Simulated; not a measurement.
# Cu2Ru4S8, a composed functional: a self-consistent calculation at fixed positions

Program: an electronic-structure code (development build), plane waves with its own PAW datasets. The cell is a known structure type with other elements put in, then strained and with its atoms displaced. It was generated, and needn't be a real material.

## Input

Lengths are in Å, energies in eV and positions fractional. Keys for the starting density, mixing and convergence are left out.

```yaml
crystal:
  lattice:
    - [0.012891, 4.681598, 4.717193]
    - [4.647915, 0.050445, 4.67964]
    - [4.839437, 4.835566, -0.141077]
  atoms:
    - { symbol: Cu, position: [0.122227, 0.126483, 0.12765] }
    - { symbol: Cu, position: [0.890509, 0.872594, 0.868406] }
    - { symbol: Ru, position: [0.506571, 0.509936, 0.492404] }
    - { symbol: Ru, position: [0.001865, 0.485093, 0.520585] }
    - { symbol: Ru, position: [0.493867, 0.51759, 0.986164] }
    - { symbol: Ru, position: [0.51286, 0.008857, 0.503459] }
    - { symbol: S, position: [0.267405, 0.256258, 0.264253] }
    - { symbol: S, position: [0.302516, 0.731301, 0.730604] }
    - { symbol: S, position: [0.264864, 0.26417, 0.714647] }
    - { symbol: S, position: [0.703437, 0.304941, 0.74279] }
    - { symbol: S, position: [0.716574, 0.263659, 0.256022] }
    - { symbol: S, position: [0.764855, 0.740628, 0.720656] }
    - { symbol: S, position: [0.273773, 0.699204, 0.268263] }
    - { symbol: S, position: [0.72642, 0.735188, 0.305391] }
kpoints:
  mp_grid: { grid: [4, 4, 3], shift: [0.0, 0.0, 0.0] }
magnetization:
  spin_polarized: false
scf:
  occupations: { method: tetrahedron }
  lower_state_search: "off"
hamiltonian:
  pseudopotentials: { kind: paw }
  xc: { exchange: { rpbe: 0.47, slater: 0.53 }, correlation: lyp }
basis:
  ecutwfc: 420
```

## Result

- Free energy: -43337.4731 eV per cell, -3095.5338 eV per atom (its zero depends on the PAW datasets)
- Valence electrons: 150
- k-points at the start of the run: 26
- Spin: not polarised

Electrons near each atom are the smooth valence density's integral over a sphere (radii in Å: Cu 1.40, Ru 1.40, S 1.32). The spheres may overlap, only waves up to 11 Å⁻¹ are summed, and the values aren't ionic charges.

| Atom | Electrons |
|---|---|
| Cu 1 | 18.85 |
| Cu 2 | 18.75 |
| Ru 3 | 16.29 |
| Ru 4 | 15.97 |
| Ru 5 | 15.96 |
| Ru 6 | 16.02 |
| S 7 | 5.67 |
| S 8 | 5.96 |
| S 9 | 5.86 |
| S 10 | 5.95 |
| S 11 | 5.80 |
| S 12 | 5.86 |
| S 13 | 5.82 |
| S 14 | 5.85 |

Long-wave Fourier components of the smooth valence density, as its integral over the cell times exp(-iG·r), in electrons:

| h k l | d, Å | Re | Im |
|---|---|---|---|
| 0 0 1 | 5.668 | -8.80 | 2.98 |
| 1 1 1 | 5.449 | 6.35 | -1.31 |
| 1 0 0 | 5.428 | -6.77 | -0.08 |
| 0 1 0 | 5.371 | -7.85 | 0.40 |
| 1 1 0 | 4.766 | 1.67 | -0.96 |
| 0 1 1 | 4.731 | -1.50 | -1.24 |
| 1 0 1 | 4.729 | 1.31 | -1.36 |
| 1 0 -1 | 3.421 | 31.2 | -4.15 |
| 1 1 2 | 3.418 | -31.1 | 4.47 |
| 0 1 -1 | 3.392 | 31.4 | 2.44 |
| 2 1 1 | 3.323 | -30.3 | 0.45 |
| 1 2 1 | 3.297 | -31.1 | -2.35 |
| 1 -1 0 | 3.276 | 31.2 | 1.35 |
| 1 1 -1 | 2.928 | 41.0 | -0.04 |

This state isn't known to be the ground state.
